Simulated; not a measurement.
# F6Na2Fe2, a composed functional: a self-consistent calculation at fixed positions

Program: an electronic-structure code (development build), plane waves with its own PAW datasets. The cell is a known structure type with other elements put in, then strained and with its atoms displaced. It was generated, and needn't be a real material.

## Input

Lengths are in Å, energies in eV and positions fractional. Keys for the starting density, mixing and convergence are left out.

```yaml
crystal:
  lattice:
    - [3.03464, -0.019174, 0.009204]
    - [1.549185, -4.934716, 0.011912]
    - [-0.022513, 0.010758, -7.538387]
  atoms:
    - { symbol: F, position: [0.959219, 0.138652, 0.746782] }
    - { symbol: F, position: [0.081998, 0.866691, 0.266852] }
    - { symbol: F, position: [0.620012, 0.802442, 0.961709] }
    - { symbol: F, position: [0.367413, 0.263761, 0.452697] }
    - { symbol: F, position: [0.390404, 0.285593, 0.077907] }
    - { symbol: F, position: [0.642183, 0.735205, 0.563291] }
    - { symbol: Na, position: [0.280781, 0.502753, 0.742758] }
    - { symbol: Na, position: [0.695504, 0.515242, 0.246017] }
    - { symbol: Fe, position: [0.019786, 0.980664, 0.020171], spin: 4.0 }
    - { symbol: Fe, position: [0.98006, 0.98331, 0.5109], spin: -4.0 }
kpoints:
  mp_grid: { grid: [6, 4, 3], shift: [0.0, 0.5, 0.0] }
magnetization:
  spin_polarized: true
scf:
  occupations: { method: fermi_dirac }
hamiltonian:
  pseudopotentials: { kind: paw }
  xc: { exchange: r2scan, correlation: pbe }
basis:
  ecutwfc: 500
```

## Result

- Free energy: -16814.2813 eV per cell, -1681.4281 eV per atom (its zero depends on the PAW datasets)
- Energy extrapolated to zero smearing: -16814.2721 eV per cell
- Valence electrons: 92
- k-points at the start of the run: 36
- Spin: collinear
- Total spin moment of the cell: about 0.0 μB

Electrons near each atom are the smooth valence density's integral over a sphere (radii in Å: F 0.96, Na 1.40, Fe 1.40). The spheres may overlap, only waves up to 11 Å⁻¹ are summed, and the values aren't ionic charges. The spin moments are the program's own, from other spheres that don't overlap.

| Atom | Electrons | Spin moment, μB |
|---|---|---|
| F 1 | 6.79 | -0.03 |
| F 2 | 6.84 | -0.01 |
| F 3 | 6.89 | 0.12 |
| F 4 | 6.78 | -0.07 |
| F 5 | 6.77 | 0.05 |
| F 6 | 6.82 | -0.07 |
| Na 7 | 8.31 | 0.00 |
| Na 8 | 8.44 | 0.00 |
| Fe 9 | 16.21 | 3.19 |
| Fe 10 | 15.89 | -3.36 |

Long-wave Fourier components of the smooth valence density, as its integral over the cell times exp(-iG·r), in electrons:

| h k l | d, Å | Re | Im |
|---|---|---|---|
| 0 0 1 | 7.538 | -1.36 | -1.79 |
| 0 1 0 | 4.925 | 19.7 | 3.47 |
| 0 1 -1 | 4.128 | -0.22 | 0.16 |
| 0 1 1 | 4.118 | 2.88 | 0.58 |
| 0 0 2 | 3.769 | 16.2 | -8.08 |
| 0 1 -2 | 2.997 | 28.5 | 3.65 |
| 0 1 2 | 2.989 | 27.9 | 2.07 |
| 1 1 0 | 2.910 | 19.8 | 3.72 |
| 1 0 0 | 2.889 | 13.4 | -1.12 |
| 1 1 -1 | 2.721 | 2.64 | 0.38 |
| 1 1 1 | 2.709 | -2.66 | -3.53 |
| 1 0 -1 | 2.703 | -4.44 | -3.09 |
| 1 0 1 | 2.694 | 1.60 | 0.10 |
| 0 0 3 | 2.513 | 0.93 | -2.78 |

This state isn't known to be the ground state.
